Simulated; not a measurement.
# Cs2V2O4, r2SCAN: a self-consistent calculation at fixed positions

Program: an electronic-structure code (development build), plane waves with its own PAW datasets. The cell is a known structure type with other elements put in, at an estimated volume. It was generated, and needn't be a real material.

## Input

Lengths are in Å, energies in eV and positions fractional. Keys for the starting density, mixing and convergence are left out.

```yaml
crystal:
  lattice:
    - [4.65185644, 0.0, 0.0]
    - [2.32592771, -6.25392582, 0.0]
    - [0.0, 0.0, -5.76957922]
  atoms:
    - { symbol: Cs, position: [0.3, 0.4, 0.75] }
    - { symbol: Cs, position: [0.7, 0.6, 0.25] }
    - { symbol: V, position: [0.0, 0.0, 0.75] }
    - { symbol: V, position: [0.0, 0.0, 0.25] }
    - { symbol: O, position: [0.106, 0.788, 0.0] }
    - { symbol: O, position: [0.894, 0.212, 0.5] }
    - { symbol: O, position: [0.894, 0.212, 0.0] }
    - { symbol: O, position: [0.106, 0.788, 0.5] }
kpoints:
  mp_grid: { grid: [4, 3, 3], shift: [0.5, 0.0, 0.5] }
magnetization:
  spin_polarized: true
scf:
  occupations: { method: methfessel_paxton, width: 0.0166 }
hamiltonian:
  pseudopotentials: { kind: paw }
  xc: r2scan
basis:
  ecutwfc: 500
```

## Result

- Free energy: -19485.6197 eV per cell, -2435.7025 eV per atom (its zero depends on the PAW datasets)
- Energy extrapolated to zero smearing: -19485.6197 eV per cell
- Valence electrons: 68
- k-points at the start of the run: 18 (the crystal's symmetry wasn't imposed)
- Spin: collinear
- Total spin moment of the cell: about 0.0 μB

Electrons near each atom are the smooth valence density's integral over a sphere (radii in Å: Cs 1.40, V 1.40, O 0.95). The spheres may overlap, only waves up to 11 Å⁻¹ are summed, and the values aren't ionic charges. The spin moments are the program's own, from other spheres that don't overlap.

| Atom | Electrons | Spin moment, μB |
|---|---|---|
| Cs 1 | 6.74 | 0.01 |
| Cs 2 | 6.74 | -0.01 |
| V 3 | 12.62 | 1.34 |
| V 4 | 12.62 | -1.34 |
| O 5 | 5.70 | 0.00 |
| O 6 | 5.70 | 0.00 |
| O 7 | 5.70 | 0.00 |
| O 8 | 5.70 | 0.00 |

Long-wave Fourier components of the smooth valence density, as its integral over the cell times exp(-iG·r), in electrons:

| h k l | d, Å | Re | Im |
|---|---|---|---|
| 0 1 0 | 6.254 | 17.1 | 0.00 |
| 1 0 0 | 4.360 | 34.0 | 0.00 |
| 1 1 0 | 4.360 | 34.0 | 0.00 |
| 0 1 1 | 4.241 | 5.96 | 0.00 |
| 0 1 -1 | 4.241 | -5.96 | 0.00 |
| 1 0 1 | 3.478 | 7.47 | 0.00 |
| 1 0 -1 | 3.478 | -7.47 | 0.00 |
| 1 1 1 | 3.478 | -7.47 | 0.00 |
| 1 1 -1 | 3.478 | 7.47 | 0.00 |
| 0 2 0 | 3.127 | 2.07 | 0.00 |
| 1 -1 0 | 3.105 | 14.3 | 0.00 |
| 1 2 0 | 3.105 | 14.3 | 0.00 |
| 0 0 2 | 2.885 | -3.75 | 0.00 |
| 0 2 1 | 2.749 | -4.69 | 0.00 |

This state isn't known to be the ground state.
